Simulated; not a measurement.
# LiMgAg2, r2SCAN: a self-consistent calculation at fixed positions

Program: an electronic-structure code (development build), plane waves with its own PAW datasets. The cell is a known structure type with other elements put in, then strained and with its atoms displaced. It was generated, and needn't be a real material.

## Input

Lengths are in Å, energies in eV and positions fractional. Keys for the starting density, mixing and convergence are left out.

```yaml
crystal:
  lattice:
    - [0.019793, 3.107607, 3.114518]
    - [3.182698, -0.016765, 3.151075]
    - [3.168612, 3.130078, -0.002678]
  atoms:
    - { symbol: Li, position: [0.760077, 0.812626, 0.736949] }
    - { symbol: Mg, position: [0.214119, 0.327173, 0.171238] }
    - { symbol: Ag, position: [0.491055, 0.451801, 0.530287] }
    - { symbol: Ag, position: [0.929007, 0.004908, 0.107432] }
kpoints:
  mp_grid: { grid: [5, 5, 5], shift: [0.5, 0.5, 0.5] }
magnetization:
  spin_polarized: false
scf:
  occupations: { method: fermi_dirac }
  lower_state_search: "off"
hamiltonian:
  pseudopotentials: { kind: paw }
  xc: r2scan
basis:
  ecutwfc: 500
```

## Result

- Free energy: -17338.9667 eV per cell, -4334.7417 eV per atom (its zero depends on the PAW datasets)
- Energy extrapolated to zero smearing: -17338.9453 eV per cell
- Valence electrons: 51
- k-points at the start of the run: 63
- Spin: not polarised

Electrons near each atom are the smooth valence density's integral over a sphere (radii in Å: Li 1.40, Mg 1.40, Ag 1.40). The spheres may overlap, only waves up to 11 Å⁻¹ are summed, and the values aren't ionic charges.

| Atom | Electrons |
|---|---|
| Li 1 | 3.20 |
| Mg 2 | 9.38 |
| Ag 3 | 18.26 |
| Ag 4 | 18.26 |

Long-wave Fourier components of the smooth valence density, as its integral over the cell times exp(-iG·r), in electrons:

| h k l | d, Å | Re | Im |
|---|---|---|---|
| 0 1 0 | 3.654 | -2.14 | -9.60 |
| 0 0 1 | 3.633 | 0.61 | -10.9 |
| 1 1 1 | 3.628 | -2.85 | -0.53 |
| 1 0 0 | 3.598 | 0.48 | -0.07 |
| 0 1 1 | 3.166 | 13.9 | -6.54 |
| 1 1 0 | 3.134 | 15.4 | 12.6 |
| 1 0 1 | 3.127 | 18.2 | -9.57 |
| 1 2 1 | 2.239 | 24.8 | -0.99 |
| 0 1 -1 | 2.228 | 20.8 | 4.46 |
| 1 1 2 | 2.227 | 21.2 | -4.25 |
| 1 -1 0 | 2.223 | 23.8 | 6.52 |
| 1 0 -1 | 2.215 | 20.7 | 9.00 |
| 2 1 1 | 2.200 | 25.2 | 5.86 |
| 0 2 1 | 1.912 | 0.21 | -4.55 |

This state isn't known to be the ground state.
